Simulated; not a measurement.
# Y4Ge8Pt4, r2SCAN: a self-consistent calculation at fixed positions

Program: an electronic-structure code (development build), plane waves with its own PAW datasets. The cell is a known structure type with other elements put in, at an estimated volume, with no exact symmetry. It was generated, and needn't be a real material.

## Input

Lengths are in Å, energies in eV and positions fractional. Keys for the starting density, mixing and convergence are left out.

```yaml
crystal:
  lattice:
    - [0.01546533, -0.10788008, 8.8936035]
    - [4.3419545, -0.03127687, 0.00761159]
    - [2.10357008, 8.32171748, -4.54430357]
  atoms:
    - { symbol: "Y", position: [0.717388, 0.795231, 0.436643] }
    - { symbol: "Y", position: [0.251455, 0.218994, 0.550884] }
    - { symbol: Ge, position: [0.573092, 0.439222, 0.138498] }
    - { symbol: Ge, position: [0.452891, 0.531105, 0.854094] }
    - { symbol: "Y", position: [0.327309, 0.964162, 0.00045] }
    - { symbol: "Y", position: [0.752301, 0.991052, 0.022487] }
    - { symbol: Ge, position: [0.663692, 0.232032, 0.601188] }
    - { symbol: Ge, position: [0.072738, 0.784358, 0.405279] }
    - { symbol: Ge, position: [0.366732, 0.751599, 0.396373] }
    - { symbol: Ge, position: [0.951213, 0.159779, 0.60321] }
    - { symbol: Pt, position: [0.373381, 0.366059, 0.269146] }
    - { symbol: Pt, position: [0.104357, 0.642822, 0.725092] }
    - { symbol: Pt, position: [0.610137, 0.626119, 0.719982] }
    - { symbol: Pt, position: [0.894619, 0.364564, 0.288964] }
    - { symbol: Ge, position: [0.053929, 0.396336, 0.156649] }
    - { symbol: Ge, position: [0.947856, 0.548915, 0.838943] }
kpoints:
  mp_grid: { grid: [3, 4, 2], shift: [0.0, 0.0, 0.5] }
magnetization:
  spin_polarized: false
scf:
  occupations: { method: methfessel_paxton, width: 0.0669 }
  lower_state_search: "off"
hamiltonian:
  pseudopotentials: { kind: paw }
  xc: r2scan
basis:
  ecutwfc: 500
```

## Result

- Free energy: -100019.7847 eV per cell, -6251.2365 eV per atom (its zero depends on the PAW datasets)
- Energy extrapolated to zero smearing: -100019.7848 eV per cell
- Valence electrons: 228
- k-points at the start of the run: 12
- Spin: not polarised

Electrons near each atom are the smooth valence density's integral over a sphere (radii in Å: Y 1.40, Ge 1.40, Pt 1.40). The spheres may overlap, only waves up to 11 Å⁻¹ are summed, and the values aren't ionic charges.

| Atom | Electrons |
|---|---|
| Y 1 | 8.93 |
| Y 2 | 9.00 |
| Ge 3 | 13.29 |
| Ge 4 | 13.31 |
| Y 5 | 8.80 |
| Y 6 | 8.78 |
| Ge 7 | 13.12 |
| Ge 8 | 13.22 |
| Ge 9 | 13.21 |
| Ge 10 | 13.28 |
| Pt 11 | 17.18 |
| Pt 12 | 17.36 |
| Pt 13 | 17.17 |
| Pt 14 | 17.31 |
| Ge 15 | 13.15 |
| Ge 16 | 13.28 |

Long-wave Fourier components of the smooth valence density, as the integral over the cell of the density times exp(-iG·r), in electrons:

| h k l | d, Å | Re | Im |
|---|---|---|---|
| 0 0 1 | 8.281 | -22.4 | -1.02 |
| 1 0 -1 | 7.915 | -0.82 | 0.10 |
| 1 0 0 | 7.756 | 4.60 | 1.22 |
| 1 0 -2 | 4.742 | -25.6 | 2.26 |
| 1 0 1 | 4.640 | -23.0 | 2.58 |
| 2 0 -1 | 4.446 | -21.1 | 1.53 |
| 0 1 0 | 4.215 | -50.8 | -2.08 |
| 0 1 1 | 4.185 | -38.8 | -3.14 |
| 0 0 2 | 4.141 | -27.3 | -1.55 |
| 2 0 -2 | 3.957 | 12.9 | -2.42 |
| 1 1 0 | 3.906 | 16.5 | -3.00 |
| 1 -1 -1 | 3.896 | -1.21 | -3.90 |
| 2 0 0 | 3.878 | 28.0 | -0.60 |
| 1 1 -1 | 3.566 | -11.2 | -4.09 |

This state isn't known to be the ground state.
